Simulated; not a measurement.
# Se4Al2Mg, PBE: a self-consistent calculation at fixed positions

Program: an electronic-structure code (development build), plane waves with its own PAW datasets. The cell is a crystal's, with a point defect. It was generated, and needn't be a real material.

## Input

Lengths are in Å, energies in eV and positions fractional. Keys for the starting density, mixing and convergence are left out.

```yaml
crystal:
  lattice:
    - [0.023146, 5.919135, -0.025238]
    - [5.581114, 0.023146, -0.015776]
    - [2.816789, 2.994591, -5.402433]
  atoms:
    - { symbol: Se, position: [0.377736, 0.388275, 0.751505] }
    - { symbol: Se, position: [0.555696, 0.13484, 0.29113] }
    - { symbol: Se, position: [0.850865, 0.871438, 0.733573] }
    - { symbol: Se, position: [0.14478, 0.57263, 0.269974] }
    - { symbol: Al, position: [0.740133, 0.2216, 0.533212] }
    - { symbol: Al, position: [0.488563, 0.519622, 0.989906] }
    - { symbol: Mg, position: [0.015455, 0.98298, 0.98648] }
kpoints:
  mp_grid: { grid: [4, 4, 4], shift: [0.5, 0.5, 0.0] }
magnetization:
  spin_polarized: false
scf:
  occupations: { method: fermi_dirac, width: 0.0183 }
  lower_state_search: "off"
hamiltonian:
  pseudopotentials: { kind: paw }
  xc: pbe
basis:
  ecutwfc: 420
```

## Result

- Free energy: -24880.8718 eV per cell, -3554.4103 eV per atom (its zero depends on the PAW datasets)
- Energy extrapolated to zero smearing: -24880.8718 eV per cell
- Valence electrons: 80
- k-points at the start of the run: 32
- Spin: not polarised

Electrons near each atom are the smooth valence density's integral over a sphere (radii in Å: Se 1.40, Al 1.40, Mg 1.40). The spheres may overlap, only waves up to 11 Å⁻¹ are summed, and the values aren't ionic charges.

| Atom | Electrons |
|---|---|
| Se 1 | 15.19 |
| Se 2 | 15.05 |
| Se 3 | 15.33 |
| Se 4 | 15.23 |
| Al 5 | 2.37 |
| Al 6 | 2.53 |
| Mg 7 | 8.88 |

Long-wave Fourier components of the smooth valence density, as the integral over the cell of the density times exp(-iG·r), in electrons:

| h k l | d, Å | Re | Im |
|---|---|---|---|
| 0 0 1 | 5.382 | 1.92 | 1.54 |
| 1 0 1 | 5.205 | 0.20 | -0.64 |
| 1 0 0 | 5.168 | 0.37 | -4.04 |
| 0 1 1 | 4.966 | -0.08 | 6.32 |
| 0 1 0 | 4.943 | 2.86 | -3.61 |
| 1 1 1 | 4.077 | 8.20 | 1.08 |
| 1 -1 0 | 4.044 | 10.3 | 0.76 |
| 1 1 2 | 3.265 | 9.19 | -43.9 |
| 1 -1 1 | 3.236 | 8.63 | 42.5 |
| 1 1 0 | 3.234 | 1.16 | 44.9 |
| 1 -1 -1 | 3.230 | 13.5 | -44.0 |
| 1 0 2 | 3.080 | 13.1 | -0.10 |
| 1 0 -1 | 3.057 | 13.9 | -4.41 |
| 0 1 2 | 3.026 | 15.1 | 2.81 |

This state isn't known to be the ground state.
